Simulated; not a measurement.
# Rh2SmP2, revPBE: a self-consistent calculation at fixed positions

Program: an electronic-structure code (development build), plane waves with its own PAW datasets. The cell is a known structure type with other elements put in, then strained and with its atoms displaced. It was generated, and needn't be a real material.

## Input

Lengths are in Å, energies in eV and positions fractional. Keys for the starting density, mixing and convergence are left out.

```yaml
crystal:
  lattice:
    - [-0.008357, 4.106418, 0.01128]
    - [4.111105, -0.008357, 0.001479]
    - [2.0496, 2.035498, -4.916201]
  atoms:
    - { symbol: Rh, position: [0.759767, 0.221551, 0.494373] }
    - { symbol: Rh, position: [0.295201, 0.770056, 0.429863] }
    - { symbol: Sm, position: [0.000404, 0.979282, 0.005265] }
    - { symbol: P, position: [0.325349, 0.322991, 0.284639] }
    - { symbol: P, position: [0.633668, 0.682139, 0.730719] }
kpoints:
  mp_grid: { grid: [5, 5, 4], shift: [0.5, 0.5, 0.0] }
magnetization:
  spin_polarized: false
scf:
  occupations: { method: fermi_dirac }
  lower_state_search: "off"
hamiltonian:
  pseudopotentials: { kind: paw }
  xc: revpbe
basis:
  ecutwfc: 420
```

## Result

- Free energy: -22583.6473 eV per cell, -4516.7295 eV per atom (its zero depends on the PAW datasets)
- Energy extrapolated to zero smearing: -22583.2296 eV per cell
- Valence electrons: 60
- k-points at the start of the run: 51
- Spin: not polarised

Electrons near each atom are the smooth valence density's integral over a sphere (radii in Å: Rh 1.40, Sm 1.40, P 1.39). The spheres may overlap, only waves up to 11 Å⁻¹ are summed, and the values aren't ionic charges.

| Atom | Electrons |
|---|---|
| Rh 1 | 16.87 |
| Rh 2 | 16.78 |
| Sm 3 | 13.74 |
| P 4 | 5.57 |
| P 5 | 5.03 |

Long-wave Fourier components of the smooth valence density, as its integral over the cell times exp(-iG·r), in electrons:

| h k l | d, Å | Re | Im |
|---|---|---|---|
| 0 0 1 | 4.923 | -15.8 | -6.90 |
| 1 0 0 | 3.797 | 4.82 | 0.08 |
| 0 1 0 | 3.795 | 12.1 | 1.55 |
| 0 1 1 | 3.793 | 7.41 | 1.62 |
| 1 0 1 | 3.783 | 4.43 | -0.84 |
| 1 -1 0 | 2.911 | -9.00 | 3.56 |
| 1 1 1 | 2.899 | -9.43 | -0.92 |
| 1 0 -1 | 2.571 | 14.7 | -1.70 |
| 0 1 -1 | 2.566 | 3.10 | 2.69 |
| 0 1 2 | 2.564 | 4.83 | -1.99 |
| 1 0 2 | 2.557 | 14.2 | 1.16 |
| 1 -1 -1 | 2.510 | 23.2 | -8.30 |
| 1 1 0 | 2.503 | 23.1 | -1.77 |
| 1 -1 1 | 2.502 | 23.7 | -0.61 |

This state isn't known to be the ground state.
